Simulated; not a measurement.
# CuSe6AgP2, PBE +U: a self-consistent calculation at fixed positions

Program: an electronic-structure code (development build), plane waves with its own PAW datasets. The cell is a known structure type with other elements put in, at an estimated volume. It was generated, and needn't be a real material.

## Input

Lengths are in Å, energies in eV and positions fractional. Keys for the starting density, mixing and convergence are left out.

```yaml
crystal:
  lattice:
    - [6.282545, 0.0, 0.0]
    - [3.141273, -5.460153, 0.0]
    - [2.002043, 0.0, -6.622739]
  atoms:
    - { symbol: Cu, position: [0.327, 0.346, 0.0] }
    - { symbol: Se, position: [0.3872, 0.6594, 0.7402] }
    - { symbol: Se, position: [0.9534, 0.6594, 0.2598] }
    - { symbol: Ag, position: [0.668, 0.664, 0.0] }
    - { symbol: Se, position: [0.7231, 0.0476, 0.7484] }
    - { symbol: Se, position: [0.2293, 0.0476, 0.2516] }
    - { symbol: P, position: [0.0511, 0.0, 0.8354] }
    - { symbol: P, position: [0.9489, 0.0, 0.1646] }
    - { symbol: Se, position: [0.5641, 0.3214, 0.2547] }
    - { symbol: Se, position: [0.1145, 0.3214, 0.7453] }
kpoints:
  mp_grid: { grid: [4, 4, 3], shift: [0.0, 0.0, 0.5] }
magnetization:
  spin_polarized: true
scf:
  occupations: { method: fermi_dirac }
hamiltonian:
  pseudopotentials: { kind: paw }
  xc: pbe
  hubbard:
    projectors: all-electron-ortho-atomic
    sites:
      - { species: Cu, l: d, u_eff: 2.87 }
      - { species: Se, l: p, u_eff: 0.0 }
    v: [{ species: [Cu, Se], l: [d, p], v: 1.55, r_cut: 3.066 }]
basis:
  ecutwfc: 420
```

## Result

- Free energy: -48541.9049 eV per cell, -4854.1905 eV per atom (its zero depends on the PAW datasets)
- Energy extrapolated to zero smearing: -48541.8171 eV per cell
- Valence electrons: 144
- k-points at the start of the run: 17
- Spin: collinear
- Total spin moment of the cell: about 0.9 μB

Electrons near each atom are the smooth valence density's integral over a sphere (radii in Å: Cu 1.40, Se 1.40, Ag 1.40, P 1.39). The spheres may overlap, only waves up to 11 Å⁻¹ are summed, and the values aren't ionic charges. The spin moments are the program's own, from other spheres that don't overlap.

| Atom | Electrons | Spin moment, μB |
|---|---|---|
| Cu 1 | 18.52 | 0.22 |
| Se 2 | 15.09 | 0.04 |
| Se 3 | 15.09 | 0.04 |
| Ag 4 | 17.92 | 0.02 |
| Se 5 | 15.06 | 0.05 |
| Se 6 | 15.06 | 0.05 |
| P 7 | 5.25 | 0.00 |
| P 8 | 5.25 | 0.00 |
| Se 9 | 15.03 | 0.06 |
| Se 10 | 15.03 | 0.06 |

Long-wave Fourier components of the smooth valence density, as its integral over the cell times exp(-iG·r), in electrons:

| h k l | d, Å | Re | Im |
|---|---|---|---|
| 0 0 1 | 6.623 | 36.2 | 0.00 |
| 0 1 0 | 5.460 | -11.7 | -9.89 |
| 1 0 0 | 5.268 | -9.62 | -9.73 |
| 1 1 0 | 5.268 | -9.62 | 9.73 |
| 1 0 1 | 4.751 | -10.8 | -5.23 |
| 1 1 1 | 4.751 | -10.8 | 5.23 |
| 0 1 1 | 4.213 | -13.3 | -1.02 |
| 0 1 -1 | 4.213 | -13.3 | -1.02 |
| 1 0 -1 | 3.692 | -13.6 | 3.02 |
| 1 1 -1 | 3.692 | -13.6 | -3.02 |
| 0 0 2 | 3.311 | -41.9 | 0.00 |
| 1 0 2 | 3.192 | -15.5 | 6.63 |
| 1 1 2 | 3.192 | -15.5 | -6.63 |
| 1 -1 0 | 3.114 | 29.6 | 1.16 |

This state isn't known to be the ground state.
